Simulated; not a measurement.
# RbHgN3O6, a composed functional: a self-consistent calculation at fixed positions

Program: an electronic-structure code (development build), plane waves with its own PAW datasets. The cell matches entry 1010349 of the Crystallography Open Database, at 1.014 times its volume per atom.

## Input

Lengths are in Å, energies in eV and positions fractional. Keys for the starting density, mixing and convergence are left out.

```yaml
crystal:
  lattice:
    - [5.47482879, 0.0, 0.0]
    - [0.0, 5.47482879, 0.0]
    - [0.0, 0.0, 5.47482879]
  atoms:
    - { symbol: Rb, position: [0.0, 0.0, 0.0] }
    - { symbol: Hg, position: [0.5, 0.5, 0.5] }
    - { symbol: "N", position: [0.0, 0.5, 0.5] }
    - { symbol: "N", position: [0.5, 0.0, 0.5] }
    - { symbol: "N", position: [0.5, 0.5, 0.0] }
    - { symbol: O, position: [0.0, 0.24, 0.5] }
    - { symbol: O, position: [0.0, 0.76, 0.5] }
    - { symbol: O, position: [0.5, 0.0, 0.24] }
    - { symbol: O, position: [0.5, 0.0, 0.76] }
    - { symbol: O, position: [0.24, 0.5, 0.0] }
    - { symbol: O, position: [0.76, 0.5, 0.0] }
kpoints:
  mp_grid: { grid: [4, 4, 4], shift: [0.0, 0.0, 0.0] }
magnetization:
  spin_polarized: false
scf:
  occupations: { method: fermi_dirac }
  lower_state_search: "off"
hamiltonian:
  pseudopotentials: { kind: paw }
  xc: { exchange: rpw86, correlation: pbe }
basis:
  ecutwfc: 420
```

## Result

- Free energy: -21780.2110 eV per cell, -1980.0192 eV per atom (its zero depends on the PAW datasets)
- Energy extrapolated to zero smearing: -21779.9493 eV per cell
- Valence electrons: 80
- k-points at the start of the run: 11
- Spin: not polarised

Electrons near each atom are the smooth valence density's integral over a sphere (radii in Å: Rb 1.40, Hg 1.40, N 1.02, O 0.95). The spheres may overlap, only waves up to 11 Å⁻¹ are summed, and the values aren't ionic charges.

| Atom | Electrons |
|---|---|
| Rb 1 | 7.45 |
| Hg 2 | 18.46 |
| N 3 | 4.96 |
| N 4 | 4.96 |
| N 5 | 4.96 |
| O 6 | 5.51 |
| O 7 | 5.51 |
| O 8 | 5.51 |
| O 9 | 5.51 |
| O 10 | 5.51 |
| O 11 | 5.51 |

Long-wave Fourier components of the smooth valence density, as its integral over the cell times exp(-iG·r), in electrons:

| h k l | d, Å | Re | Im |
|---|---|---|---|
| 0 0 1 | 5.475 | -13.8 | 0.00 |
| 0 1 0 | 5.475 | -13.8 | 0.00 |
| 1 0 0 | 5.475 | -13.8 | 0.00 |
| 0 1 1 | 3.871 | 6.78 | 0.00 |
| 0 1 -1 | 3.871 | 6.78 | 0.00 |
| 1 0 1 | 3.871 | 6.78 | 0.00 |
| 1 0 -1 | 3.871 | 6.78 | 0.00 |
| 1 1 0 | 3.871 | 6.78 | 0.00 |
| 1 -1 0 | 3.871 | 6.78 | 0.00 |
| 1 1 1 | 3.161 | -0.66 | 0.00 |
| 1 1 -1 | 3.161 | -0.66 | 0.00 |
| 1 -1 1 | 3.161 | -0.66 | 0.00 |
| 1 -1 -1 | 3.161 | -0.66 | 0.00 |
| 0 0 2 | 2.737 | 31.6 | 0.00 |

This state isn't known to be the ground state.
